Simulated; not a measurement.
# KAlS2O8, r2SCAN: a self-consistent calculation at fixed positions

Program: an electronic-structure code (development build), plane waves with its own PAW datasets. The cell is a known structure type with other elements put in, at an estimated volume, with no exact symmetry. It was generated, and needn't be a real material.

## Input

Lengths are in Å, energies in eV and positions fractional. Keys for the starting density, mixing and convergence are left out.

```yaml
crystal:
  lattice:
    - [4.62246304, 0.01310688, -0.03702067]
    - [-2.2998805, 3.98306083, 0.04502159]
    - [-0.06261866, 0.05178011, 7.77723479]
  atoms:
    - { symbol: K, position: [0.925505, 0.939266, 0.003423] }
    - { symbol: Al, position: [0.019533, 0.970159, 0.490516] }
    - { symbol: S, position: [0.319165, 0.684395, 0.229067] }
    - { symbol: S, position: [0.727225, 0.328977, 0.793673] }
    - { symbol: O, position: [0.321562, 0.678019, 0.01679] }
    - { symbol: O, position: [0.671599, 0.306755, 0.990386] }
    - { symbol: O, position: [0.292975, 0.287329, 0.317133] }
    - { symbol: O, position: [0.631608, 0.965832, 0.319678] }
    - { symbol: O, position: [0.982852, 0.671102, 0.310707] }
    - { symbol: O, position: [0.376197, 0.358758, 0.682154] }
    - { symbol: O, position: [0.989092, 0.653166, 0.648175] }
    - { symbol: O, position: [0.714375, 0.978532, 0.695642] }
kpoints:
  mp_grid: { grid: [5, 5, 3], shift: [0.5, 0.0, 0.5] }
magnetization:
  spin_polarized: false
scf:
  occupations: { method: fermi_dirac }
  lower_state_search: "off"
hamiltonian:
  pseudopotentials: { kind: paw }
  xc: r2scan
basis:
  ecutwfc: 500
```

## Result

- Free energy: -8434.7650 eV per cell, -702.8971 eV per atom (its zero depends on the PAW datasets)
- Energy extrapolated to zero smearing: -8434.7627 eV per cell
- Valence electrons: 72
- k-points at the start of the run: 38
- Spin: not polarised

Electrons near each atom are the smooth valence density's integral over a sphere (radii in Å: K 1.40, Al 1.40, S 1.32, O 0.95). The spheres may overlap, only waves up to 11 Å⁻¹ are summed, and the values aren't ionic charges.

| Atom | Electrons |
|---|---|
| K 1 | 8.01 |
| Al 2 | 2.64 |
| S 3 | 7.19 |
| S 4 | 6.63 |
| O 5 | 5.67 |
| O 6 | 5.76 |
| O 7 | 5.61 |
| O 8 | 5.81 |
| O 9 | 5.76 |
| O 10 | 5.51 |
| O 11 | 5.70 |
| O 12 | 5.58 |

Long-wave Fourier components of the smooth valence density, as the integral over the cell of the density times exp(-iG·r), in electrons:

| h k l | d, Å | Re | Im |
|---|---|---|---|
| 0 0 1 | 7.776 | 4.61 | -1.15 |
| 1 0 0 | 4.010 | 0.56 | 3.91 |
| 0 1 0 | 3.989 | 0.02 | 3.85 |
| 1 -1 0 | 3.989 | -1.52 | 0.51 |
| 0 0 2 | 3.888 | -7.99 | -0.56 |
| 1 -1 -1 | 3.579 | -5.62 | 0.74 |
| 1 0 -1 | 3.574 | 7.04 | 2.83 |
| 0 1 1 | 3.569 | 7.13 | -1.40 |
| 1 0 1 | 3.553 | -9.11 | 2.99 |
| 0 1 -1 | 3.530 | -4.71 | 2.19 |
| 1 -1 1 | 3.520 | 0.60 | 2.91 |
| 1 -1 -2 | 2.813 | -0.96 | -0.52 |
| 0 1 2 | 2.803 | 5.21 | 4.04 |
| 1 0 -2 | 2.801 | 4.32 | 2.58 |

This state isn't known to be the ground state.
